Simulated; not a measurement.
# Rb2Cu2Sc2Se6, a composed functional: a self-consistent calculation at fixed positions

Program: an electronic-structure code (development build), plane waves with its own PAW datasets. The cell is a known structure type with other elements put in, then strained and with its atoms displaced. It was generated, and needn't be a real material.

## Input

Lengths are in Å, energies in eV and positions fractional. Keys for the starting density, mixing and convergence are left out.

```yaml
crystal:
  lattice:
    - [4.171705, -0.002361, -0.000407]
    - [2.090134, -7.461179, -0.031022]
    - [0.001051, -0.043844, -10.440437]
  atoms:
    - { symbol: Rb, position: [0.788286, 0.510116, 0.755347] }
    - { symbol: Rb, position: [0.257245, 0.484366, 0.225758] }
    - { symbol: Cu, position: [0.454036, 0.088523, 0.762557] }
    - { symbol: Cu, position: [0.49812, 0.956174, 0.256357] }
    - { symbol: Sc, position: [0.993396, 0.986147, 0.003513] }
    - { symbol: Sc, position: [0.000655, 0.996122, 0.502742] }
    - { symbol: Se, position: [0.049338, 0.880185, 0.738212] }
    - { symbol: Se, position: [0.930034, 0.104944, 0.244582] }
    - { symbol: Se, position: [0.362359, 0.261632, 0.92161] }
    - { symbol: Se, position: [0.614891, 0.780263, 0.452322] }
    - { symbol: Se, position: [0.644539, 0.771449, 0.037756] }
    - { symbol: Se, position: [0.366674, 0.230872, 0.554864] }
kpoints:
  mp_grid: { grid: [5, 3, 2], shift: [0.0, 0.0, 0.0] }
magnetization:
  spin_polarized: false
scf:
  occupations: { method: fermi_dirac }
  lower_state_search: "off"
hamiltonian:
  pseudopotentials: { kind: paw }
  xc: { exchange: r2scan, correlation: pbe }
basis:
  ecutwfc: 500
```

## Result

- Free energy: -56978.2796 eV per cell, -4748.1900 eV per atom (its zero depends on the PAW datasets)
- Energy extrapolated to zero smearing: -56978.1384 eV per cell
- Valence electrons: 174
- k-points at the start of the run: 16
- Spin: not polarised

Electrons near each atom are the smooth valence density's integral over a sphere (radii in Å: Rb 1.40, Cu 1.40, Sc 1.40, Se 1.40). The spheres may overlap, only waves up to 11 Å⁻¹ are summed, and the values aren't ionic charges.

| Atom | Electrons |
|---|---|
| Rb 1 | 7.51 |
| Rb 2 | 7.43 |
| Cu 3 | 18.75 |
| Cu 4 | 18.56 |
| Sc 5 | 9.34 |
| Sc 6 | 9.42 |
| Se 7 | 15.12 |
| Se 8 | 15.22 |
| Se 9 | 15.25 |
| Se 10 | 15.11 |
| Se 11 | 15.14 |
| Se 12 | 15.09 |

Long-wave Fourier components of the smooth valence density, as its integral over the cell times exp(-iG·r), in electrons:

| h k l | d, Å | Re | Im |
|---|---|---|---|
| 0 0 1 | 10.440 | 0.93 | 4.36 |
| 0 1 0 | 7.460 | 65.0 | -2.98 |
| 0 1 1 | 6.094 | 8.96 | -4.59 |
| 0 1 -1 | 6.046 | -18.0 | 3.98 |
| 0 0 2 | 5.220 | -14.8 | 3.08 |
| 0 1 2 | 4.294 | -15.0 | 10.1 |
| 0 1 -2 | 4.260 | -20.8 | 8.39 |
| 1 1 0 | 4.019 | -34.6 | 5.82 |
| 1 0 0 | 4.016 | -26.0 | -3.77 |
| 1 1 1 | 3.754 | -17.1 | -0.84 |
| 1 0 -1 | 3.751 | -14.2 | 1.21 |
| 1 1 -1 | 3.748 | 16.1 | 8.05 |
| 1 0 1 | 3.746 | 16.4 | 2.59 |
| 0 2 0 | 3.730 | 1.41 | 3.23 |

This state isn't known to be the ground state.
